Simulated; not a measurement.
# Bi3Pt3, a composed functional: a self-consistent calculation at fixed positions

Program: an electronic-structure code (development build), plane waves with its own PAW datasets. The cell is a known structure type with other elements put in, at an estimated volume, with no exact symmetry. It was generated, and needn't be a real material.

## Input

Lengths are in Å, energies in eV and positions fractional. Keys for the starting density, mixing and convergence are left out.

```yaml
crystal:
  lattice:
    - [2.88635678, 4.84021301, -0.0108829]
    - [-2.86601075, 4.82846651, -0.00910819]
    - [-0.00146831, -0.00955313, 4.66329354]
  atoms:
    - { symbol: Bi, position: [0.527219, 0.479627, 0.982665] }
    - { symbol: Bi, position: [0.485596, 0.989276, 0.044952] }
    - { symbol: Bi, position: [0.969518, 0.538629, 0.027349] }
    - { symbol: Pt, position: [0.996221, 0.981153, 0.925003] }
    - { symbol: Pt, position: [0.313477, 0.359796, 0.495036] }
    - { symbol: Pt, position: [0.698243, 0.650215, 0.488553] }
kpoints:
  mp_grid: { grid: [4, 4, 4], shift: [0.5, 0.5, 0.5] }
magnetization:
  spin_polarized: false
scf:
  occupations: { method: fermi_dirac, width: 0.1017 }
  lower_state_search: "off"
hamiltonian:
  pseudopotentials: { kind: paw }
  xc: { exchange: r2scan, correlation: pbe }
basis:
  ecutwfc: 500
```

## Result

- Free energy: -74826.1006 eV per cell, -12471.0168 eV per atom (its zero depends on the PAW datasets)
- Energy extrapolated to zero smearing: -74826.0448 eV per cell
- Valence electrons: 99
- k-points at the start of the run: 32
- Spin: not polarised

Electrons near each atom are the smooth valence density's integral over a sphere (radii in Å: Bi 1.40, Pt 1.40). The spheres may overlap, only waves up to 11 Å⁻¹ are summed, and the values aren't ionic charges.

| Atom | Electrons |
|---|---|
| Bi 1 | 13.17 |
| Bi 2 | 13.14 |
| Bi 3 | 13.29 |
| Pt 4 | 17.05 |
| Pt 5 | 17.01 |
| Pt 6 | 17.16 |

Long-wave Fourier components of the smooth valence density, as its integral over the cell times exp(-iG·r), in electrons:

| h k l | d, Å | Re | Im |
|---|---|---|---|
| 1 0 0 | 4.953 | -7.06 | 3.82 |
| 0 1 0 | 4.935 | -14.4 | 4.37 |
| 1 1 0 | 4.834 | -11.9 | 1.48 |
| 0 0 1 | 4.663 | 16.5 | 1.21 |
| 1 0 -1 | 3.400 | 10.5 | -3.53 |
| 0 1 -1 | 3.392 | 16.3 | -1.85 |
| 1 0 1 | 3.391 | 11.0 | 8.26 |
| 0 1 1 | 3.387 | 17.1 | 6.63 |
| 1 1 -1 | 3.363 | 16.3 | -11.5 |
| 1 1 1 | 3.349 | 13.4 | 10.3 |
| 1 -1 0 | 2.876 | 23.4 | -6.66 |
| 2 1 0 | 2.817 | 22.9 | 1.93 |
| 1 2 0 | 2.807 | 22.8 | -3.68 |
| 2 0 0 | 2.476 | 13.4 | 2.78 |

This state isn't known to be the ground state.
